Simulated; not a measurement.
# I2O2Cl2, PBEsol with spin-orbit coupling: a self-consistent calculation at fixed positions

Program: an electronic-structure code (development build), plane waves with its own PAW datasets. The cell is strained, with displaced atoms. It was generated, and needn't be a real material.

## Input

Lengths are in Å, energies in eV and positions fractional. Keys for the starting density, mixing and convergence are left out.

```yaml
crystal:
  lattice:
    - [4.00715, 0.022008, -0.046515]
    - [0.019073, 3.522048, -0.007673]
    - [-0.092458, -0.017599, 8.134526]
  atoms:
    - { symbol: I, position: [0.963646, 0.545511, 0.107203] }
    - { symbol: I, position: [0.523074, 0.97032, 0.873196] }
    - { symbol: O, position: [0.079844, 0.917481, 0.960244] }
    - { symbol: O, position: [0.552393, 0.547112, 0.004356] }
    - { symbol: Cl, position: [0.96367, 0.039207, 0.35298] }
    - { symbol: Cl, position: [0.535191, 0.50481, 0.628993] }
kpoints:
  mp_grid: { grid: [5, 5, 3], shift: [0.5, 0.0, 0.5] }
magnetization:
  noncollinear: true
  spin_orbit: true
scf:
  occupations: { method: fermi_dirac }
hamiltonian:
  pseudopotentials: { kind: paw_fr }
  xc: pbesol
basis:
  ecutwfc: 420
```

## Result

- Free energy: -18102.9104 eV per cell, -3017.1517 eV per atom (its zero depends on the PAW datasets)
- Energy extrapolated to zero smearing: -18102.8723 eV per cell
- Valence electrons: 60
- k-points at the start of the run: 38
- Spin: spinor wavefunctions, with every site's spin moment under 0.01 μB

Electrons near each atom are the smooth valence density's integral over a sphere (radii in Å: I 1.40, O 0.95, Cl 1.28). The spheres may overlap, only waves up to 11 Å⁻¹ are summed, and the values aren't ionic charges.

| Atom | Electrons |
|---|---|
| I 1 | 15.82 |
| I 2 | 15.71 |
| O 3 | 5.90 |
| O 4 | 5.99 |
| Cl 5 | 6.16 |
| Cl 6 | 6.17 |

Long-wave Fourier components of the smooth valence density, as its integral over the cell times exp(-iG·r), in electrons:

| h k l | d, Å | Re | Im |
|---|---|---|---|
| 0 0 1 | 8.133 | 25.9 | 2.19 |
| 0 0 2 | 4.066 | 10.3 | 2.24 |
| 1 0 0 | 4.006 | -0.48 | 5.84 |
| 1 0 -1 | 3.627 | -0.43 | 21.7 |
| 1 0 1 | 3.562 | 1.88 | -18.9 |
| 0 1 0 | 3.522 | -0.21 | 8.03 |
| 0 1 -1 | 3.237 | 0.16 | -1.45 |
| 0 1 1 | 3.227 | -1.63 | 16.7 |
| 1 0 -2 | 2.887 | -0.89 | 10.2 |
| 1 0 2 | 2.822 | 2.60 | -10.6 |
| 0 0 3 | 2.711 | 1.64 | 1.30 |
| 0 1 -2 | 2.668 | -4.20 | -21.3 |
| 1 1 0 | 2.659 | -5.05 | -2.86 |
| 0 1 2 | 2.657 | -2.80 | 28.2 |

This state isn't known to be the ground state.
